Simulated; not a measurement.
# Ga4Cl8H4, PBE: a self-consistent calculation at fixed positions

Program: an electronic-structure code (development build), plane waves with its own PAW datasets. The cell matches entry 4318449 of the Crystallography Open Database, at 1.026 times its volume per atom.

## Input

Lengths are in Å, energies in eV and positions fractional. Keys for the starting density, mixing and convergence are left out.

```yaml
crystal:
  lattice:
    - [6.25454, 0.0, 0.0]
    - [3.12727, -6.016095, 0.0]
    - [0.612475, 0.0, -9.96252]
  atoms:
    - { symbol: Ga, position: [0.32971, 0.73732, 0.42199] }
    - { symbol: Ga, position: [0.93297, 0.73732, 0.07801] }
    - { symbol: Ga, position: [0.67029, 0.26268, 0.57801] }
    - { symbol: Ga, position: [0.06703, 0.26268, 0.92199] }
    - { symbol: Cl, position: [0.96452, 0.77844, 0.41871] }
    - { symbol: Cl, position: [0.25704, 0.77844, 0.08129] }
    - { symbol: Cl, position: [0.03548, 0.22156, 0.58129] }
    - { symbol: Cl, position: [0.74296, 0.22156, 0.91871] }
    - { symbol: Cl, position: [0.43754, 0.63738, 0.643] }
    - { symbol: Cl, position: [0.92508, 0.63738, 0.857] }
    - { symbol: Cl, position: [0.56246, 0.36262, 0.357] }
    - { symbol: Cl, position: [0.07492, 0.36262, 0.143] }
    - { symbol: H, position: [0.418, 0.88, 0.367] }
    - { symbol: H, position: [0.702, 0.88, 0.133] }
    - { symbol: H, position: [0.582, 0.12, 0.633] }
    - { symbol: H, position: [0.298, 0.12, 0.867] }
kpoints:
  mp_grid: { grid: [3, 3, 2], shift: [0.0, 0.0, 0.0] }
magnetization:
  spin_polarized: false
scf:
  occupations: { method: fermi_dirac }
  lower_state_search: "off"
hamiltonian:
  pseudopotentials: { kind: paw }
  xc: pbe
basis:
  ecutwfc: 420
```

## Result

- Free energy: -23842.6380 eV per cell, -1490.1649 eV per atom (its zero depends on the PAW datasets)
- Energy extrapolated to zero smearing: -23842.6380 eV per cell
- Valence electrons: 112
- k-points at the start of the run: 8
- Spin: not polarised

Electrons near each atom are the smooth valence density's integral over a sphere (radii in Å: Ga 1.40, Cl 1.28, H 0.66). The spheres may overlap, only waves up to 11 Å⁻¹ are summed, and the values aren't ionic charges.

| Atom | Electrons |
|---|---|
| Ga 1 | 12.41 |
| Ga 2 | 12.41 |
| Ga 3 | 12.41 |
| Ga 4 | 12.41 |
| Cl 5 | 6.24 |
| Cl 6 | 6.24 |
| Cl 7 | 6.24 |
| Cl 8 | 6.24 |
| Cl 9 | 6.24 |
| Cl 10 | 6.24 |
| Cl 11 | 6.24 |
| Cl 12 | 6.24 |
| H 13 | 0.74 |
| H 14 | 0.74 |
| H 15 | 0.74 |
| H 16 | 0.74 |

Long-wave Fourier components of the smooth valence density, as its integral over the cell times exp(-iG·r), in electrons:

| h k l | d, Å | Re | Im |
|---|---|---|---|
| 0 1 0 | 6.016 | -12.1 | 0.00 |
| 1 0 0 | 5.541 | 18.0 | 0.00 |
| 1 1 0 | 5.541 | 18.0 | 0.00 |
| 0 1 1 | 5.150 | 20.1 | 0.00 |
| 0 1 -1 | 5.150 | -20.1 | 0.00 |
| 0 0 2 | 4.981 | 30.6 | 0.00 |
| 1 0 1 | 4.959 | 21.1 | 0.00 |
| 1 1 1 | 4.959 | -21.1 | 0.00 |
| 1 0 -1 | 4.734 | 38.4 | 0.00 |
| 1 1 -1 | 4.734 | -38.4 | 0.00 |
| 0 1 2 | 3.837 | 2.25 | 0.00 |
| 0 1 -2 | 3.837 | 2.25 | 0.00 |
| 1 0 2 | 3.809 | 16.4 | 0.00 |
| 1 1 2 | 3.809 | 16.4 | 0.00 |

This state isn't known to be the ground state.
